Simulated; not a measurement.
# Au3Ga3Mg3, r2SCAN: a self-consistent calculation at fixed positions

Program: an electronic-structure code (development build), plane waves with its own PAW datasets. The cell is disordered. It was generated, and needn't be a real material.

## Input

Lengths are in Å, energies in eV and positions fractional. Keys for the starting density, mixing and convergence are left out.

```yaml
crystal:
  lattice:
    - [6.424097, -1.329991, 0.58652]
    - [-0.519839, 5.558639, 0.063865]
    - [0.145025, -0.616523, 5.057478]
  atoms:
    - { symbol: Au, position: [0.674478, 0.188296, 0.249453] }
    - { symbol: Au, position: [0.43718, 0.585413, 0.515324] }
    - { symbol: Au, position: [0.415133, 0.271448, 0.908827] }
    - { symbol: Ga, position: [0.023108, 0.373934, 0.492374] }
    - { symbol: Ga, position: [0.268796, 0.080716, 0.442426] }
    - { symbol: Ga, position: [0.820883, 0.552222, 0.901787] }
    - { symbol: Mg, position: [0.863599, 0.82971, 0.371269] }
    - { symbol: Mg, position: [0.979372, 0.055316, 0.876037] }
    - { symbol: Mg, position: [0.232493, 0.66786, 0.091664] }
kpoints:
  mp_grid: { grid: [3, 4, 4], shift: [0.0, 0.5, 0.0] }
magnetization:
  spin_polarized: false
scf:
  occupations: { method: fermi_dirac }
  lower_state_search: "off"
hamiltonian:
  pseudopotentials: { kind: paw }
  xc: r2scan
basis:
  ecutwfc: 500
```

## Result

- Free energy: -56641.4008 eV per cell, -6293.4890 eV per atom (its zero depends on the PAW datasets)
- Energy extrapolated to zero smearing: -56641.3538 eV per cell
- Valence electrons: 126
- k-points at the start of the run: 24
- Spin: not polarised

Electrons near each atom are the smooth valence density's integral over a sphere (radii in Å: Au 1.40, Ga 1.40, Mg 1.40). The spheres may overlap, only waves up to 11 Å⁻¹ are summed, and the values aren't ionic charges.

| Atom | Electrons |
|---|---|
| Au 1 | 17.92 |
| Au 2 | 17.87 |
| Au 3 | 17.91 |
| Ga 4 | 12.16 |
| Ga 5 | 12.13 |
| Ga 6 | 12.04 |
| Mg 7 | 9.05 |
| Mg 8 | 9.04 |
| Mg 9 | 8.87 |

Long-wave Fourier components of the smooth valence density, as its integral over the cell times exp(-iG·r), in electrons:

| h k l | d, Å | Re | Im |
|---|---|---|---|
| 1 0 0 | 6.261 | -6.77 | -3.77 |
| 0 1 0 | 5.327 | -10.7 | -20.4 |
| 0 0 1 | 5.032 | -7.64 | -8.57 |
| 1 -1 0 | 4.768 | 7.75 | -7.92 |
| 1 0 1 | 4.160 | 7.70 | 10.7 |
| 0 1 -1 | 3.803 | 0.30 | 6.13 |
| 1 -1 1 | 3.761 | -1.32 | -0.92 |
| 1 0 -1 | 3.721 | -6.98 | 5.67 |
| 1 1 0 | 3.592 | 7.11 | 9.51 |
| 0 1 1 | 3.529 | 1.13 | -15.6 |
| 1 -1 -1 | 3.223 | -9.57 | -38.2 |
| 2 0 0 | 3.131 | 0.30 | 23.5 |
| 2 -1 0 | 3.105 | 0.47 | -1.79 |
| 1 1 1 | 2.944 | 15.1 | 8.60 |

This state isn't known to be the ground state.
